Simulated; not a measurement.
# LaN3, a composed functional: a self-consistent calculation at fixed positions

Program: an electronic-structure code (development build), plane waves with its own PAW datasets. The cell is a known structure type with other elements put in, then strained and with its atoms displaced. It was generated, and needn't be a real material.

## Input

Lengths are in Å, energies in eV and positions fractional. Keys for the starting density, mixing and convergence are left out.

```yaml
crystal:
  lattice:
    - [2.020411, 3.557668, -0.100865]
    - [2.053197, -3.576599, 0.029462]
    - [0.075098, 0.079146, -4.456493]
  atoms:
    - { symbol: La, position: [0.997865, 0.994347, 0.992968] }
    - { symbol: "N", position: [0.006873, 0.990395, 0.496369] }
    - { symbol: "N", position: [0.374527, 0.784094, 0.005608] }
    - { symbol: "N", position: [0.786358, 0.39106, 0.016023] }
kpoints:
  mp_grid: { grid: [5, 5, 4], shift: [0.5, 0.0, 0.5] }
magnetization:
  spin_polarized: false
scf:
  occupations: { method: fermi_dirac }
  lower_state_search: "off"
hamiltonian:
  pseudopotentials: { kind: paw }
  xc: { exchange: { slater: 0.66, b88: 0.34 }, correlation: pbe }
basis:
  ecutwfc: 420
```

## Result

- Free energy: -7213.1540 eV per cell, -1803.2885 eV per atom (its zero depends on the PAW datasets)
- Energy extrapolated to zero smearing: -7213.0932 eV per cell
- Valence electrons: 26
- k-points at the start of the run: 50
- Spin: not polarised

Electrons near each atom are the smooth valence density's integral over a sphere (radii in Å: La 1.40, N 1.02). The spheres may overlap, only waves up to 11 Å⁻¹ are summed, and the values aren't ionic charges.

| Atom | Electrons |
|---|---|
| La 1 | 8.90 |
| N 2 | 4.44 |
| N 3 | 4.55 |
| N 4 | 4.53 |

Long-wave Fourier components of the smooth valence density, as its integral over the cell times exp(-iG·r), in electrons:

| h k l | d, Å | Re | Im |
|---|---|---|---|
| 0 0 1 | 4.452 | 10.6 | -0.36 |
| 1 -1 0 | 3.565 | 2.83 | -0.78 |
| 0 1 0 | 3.551 | 6.85 | 1.73 |
| 1 0 0 | 3.521 | 7.08 | 0.93 |
| 1 -1 1 | 2.833 | -4.63 | 0.44 |
| 1 0 1 | 2.828 | -0.70 | 1.11 |
| 0 1 1 | 2.793 | -1.26 | 1.34 |
| 0 1 -1 | 2.760 | -1.10 | 0.72 |
| 1 -1 -1 | 2.735 | -4.31 | -0.39 |
| 1 0 -1 | 2.699 | -1.22 | 0.87 |
| 0 0 2 | 2.226 | 9.03 | -0.32 |
| 1 -2 0 | 2.062 | 6.32 | 1.48 |
| 2 -1 0 | 2.044 | 6.34 | -1.73 |
| 1 1 0 | 2.036 | 5.46 | -3.54 |

This state isn't known to be the ground state.
